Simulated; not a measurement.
# NbCrF6, PBE with spin-orbit coupling: a self-consistent calculation at fixed positions

Program: an electronic-structure code (development build), plane waves with its own PAW datasets. The cell matches entry 4030623 of the Crystallography Open Database, at 1.006 times its volume per atom.

## Input

Lengths are in Å, energies in eV and positions fractional. Keys for the starting density, mixing and convergence are left out.

```yaml
crystal:
  lattice:
    - [0.0, 5.551008, 0.0]
    - [5.551008, 0.0, 0.0]
    - [2.775504, 2.775504, -4.234746]
  atoms:
    - { symbol: Nb, position: [0.0, 0.0, 0.0] }
    - { symbol: Cr, position: [0.5, 0.5, 0.0] }
    - { symbol: F, position: [0.244, 0.244, 0.0] }
    - { symbol: F, position: [0.244, 0.756, 0.0] }
    - { symbol: F, position: [0.756, 0.756, 0.0] }
    - { symbol: F, position: [0.756, 0.244, 0.0] }
    - { symbol: F, position: [0.216, 0.216, 0.568] }
    - { symbol: F, position: [0.784, 0.784, 0.432] }
kpoints:
  mp_grid: { grid: [4, 4, 4], shift: [0.0, 0.0, 0.0] }
magnetization:
  noncollinear: true
  spin_orbit: true
scf:
  occupations: { method: gaussian, width: 0.2413 }
hamiltonian:
  pseudopotentials: { kind: paw_fr }
  xc: pbe
basis:
  ecutwfc: 420
```

## Result

- Free energy: -12783.5741 eV per cell, -1597.9468 eV per atom (its zero depends on the PAW datasets)
- Energy extrapolated to zero smearing: -12783.4691 eV per cell
- Valence electrons: 69
- k-points at the start of the run: 64 (the crystal's symmetry wasn't imposed)
- Spin: spinor wavefunctions, with every site's spin moment under 0.01 μB

Electrons near each atom are the smooth valence density's integral over a sphere (radii in Å: Nb 1.40, Cr 1.40, F 0.96). The spheres may overlap, only waves up to 11 Å⁻¹ are summed, and the values aren't ionic charges.

| Atom | Electrons |
|---|---|
| Nb 1 | 12.74 |
| Cr 2 | 13.32 |
| F 3 | 6.78 |
| F 4 | 6.78 |
| F 5 | 6.78 |
| F 6 | 6.78 |
| F 7 | 6.79 |
| F 8 | 6.79 |

Long-wave Fourier components of the smooth valence density, as its integral over the cell times exp(-iG·r), in electrons:

| h k l | d, Å | Re | Im |
|---|---|---|---|
| 0 1 0 | 4.643 | 1.51 | 0.00 |
| 1 0 0 | 4.643 | 1.51 | 0.00 |
| 0 1 1 | 4.643 | 1.51 | 0.00 |
| 1 0 1 | 4.643 | 1.51 | 0.00 |
| 0 0 1 | 4.235 | 33.4 | 0.00 |
| 1 1 1 | 3.925 | 31.3 | 0.00 |
| 1 -1 0 | 3.925 | 31.3 | 0.00 |
| 1 1 0 | 2.879 | 5.82 | 0.00 |
| 1 -1 1 | 2.879 | 5.82 | 0.00 |
| 1 -1 -1 | 2.879 | 5.82 | 0.00 |
| 1 1 2 | 2.879 | 5.82 | 0.00 |
| 0 2 1 | 2.776 | 4.61 | 0.00 |
| 2 0 1 | 2.776 | 4.61 | 0.00 |
| 0 1 2 | 2.516 | -8.03 | 0.00 |

A later search on this cell and these settings reached a state 248 meV per atom lower, so the state above isn't the ground state.
